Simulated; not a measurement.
# PrH2, revPBE +U with spin-orbit coupling: a self-consistent calculation at fixed positions

Program: an electronic-structure code (development build), plane waves with its own PAW datasets. The cell matches entry 9009030 of the Crystallography Open Database, at 1.002 times its volume per atom.

## Input

Lengths are in Å, energies in eV and positions fractional. Keys for the starting density, mixing and convergence are left out.

```yaml
crystal:
  lattice:
    - [0.0, 2.759895, 2.759895]
    - [2.759895, 0.0, 2.759895]
    - [2.759895, 2.759895, 0.0]
  atoms:
    - { symbol: Pr, position: [0.0, 0.0, 0.0], spin: 2, spin_axis: [-0.30186, 0.35885, 0.88324] }
    - { symbol: H, position: [0.25, 0.25, 0.25] }
    - { symbol: H, position: [0.75, 0.75, 0.75] }
kpoints:
  mp_grid: { grid: [6, 6, 6], shift: [0.0, 0.0, 0.0] }
magnetization:
  noncollinear: true
  spin_orbit: true
scf:
  occupations: { method: fermi_dirac }
hamiltonian:
  pseudopotentials: { kind: paw_fr }
  xc: revpbe
  hubbard:
    projectors: all-electron-ortho-atomic
    sites: [{ species: Pr, l: f, u_eff: 5.48 }]
basis:
  ecutwfc: 420
```

## Result

- Free energy: -6981.1626 eV per cell, -2327.0542 eV per atom (its zero depends on the PAW datasets)
- Energy extrapolated to zero smearing: -6981.1509 eV per cell
- Valence electrons: 15
- k-points at the start of the run: 112
- Spin: spinor wavefunctions
- Total spin moment of the cell: about (0.0, 0.0, 1.9) μB

Electrons near each atom are the smooth valence density's integral over a sphere (radii in Å: Pr 1.40, H 0.66). The spheres may overlap, only waves up to 11 Å⁻¹ are summed, and the values aren't ionic charges. The spin moments are the program's own, under a smooth weight round each atom that overlaps its neighbours', so an atom can show some of a neighbour's spin and they needn't add up to the total.

| Atom | Electrons | Spin moment (x, y, z), μB |
|---|---|---|
| Pr 1 | 10.33 | 0.00, 0.00, 1.65 |
| H 2 | 0.68 | 0.00, 0.00, 0.06 |
| H 3 | 0.68 | 0.00, 0.00, 0.06 |

Eigenvalues of the Hubbard occupation matrices (spin and orbital together):

- Pr 1 4f: 0.00 0.00 0.00 0.00 0.01 0.01 0.01 0.01 0.01 0.01 0.02 0.02 0.99 0.99

Long-wave Fourier components of the smooth valence density, as its integral over the cell times exp(-iG·r), in electrons:

| h k l | d, Å | Re | Im |
|---|---|---|---|
| 0 0 1 | 3.187 | 6.00 | 0.00 |
| 0 1 0 | 3.187 | 6.00 | 0.00 |
| 1 0 0 | 3.187 | 6.00 | 0.00 |
| 1 1 1 | 3.187 | 6.00 | 0.00 |
| 0 1 1 | 2.760 | 3.51 | 0.00 |
| 1 0 1 | 2.760 | 3.51 | 0.00 |
| 1 1 0 | 2.760 | 3.50 | 0.00 |
| 1 2 1 | 1.952 | 3.18 | 0.00 |
| 2 1 1 | 1.952 | 3.18 | 0.00 |
| 0 1 -1 | 1.952 | 3.18 | 0.00 |
| 1 0 -1 | 1.952 | 3.18 | 0.00 |
| 1 1 2 | 1.952 | 3.25 | 0.00 |
| 1 -1 0 | 1.952 | 3.24 | 0.00 |
| 0 1 2 | 1.664 | 1.16 | 0.00 |

This state isn't known to be the ground state. An open f shell has many self-consistent states, and a run often ends in a higher one.
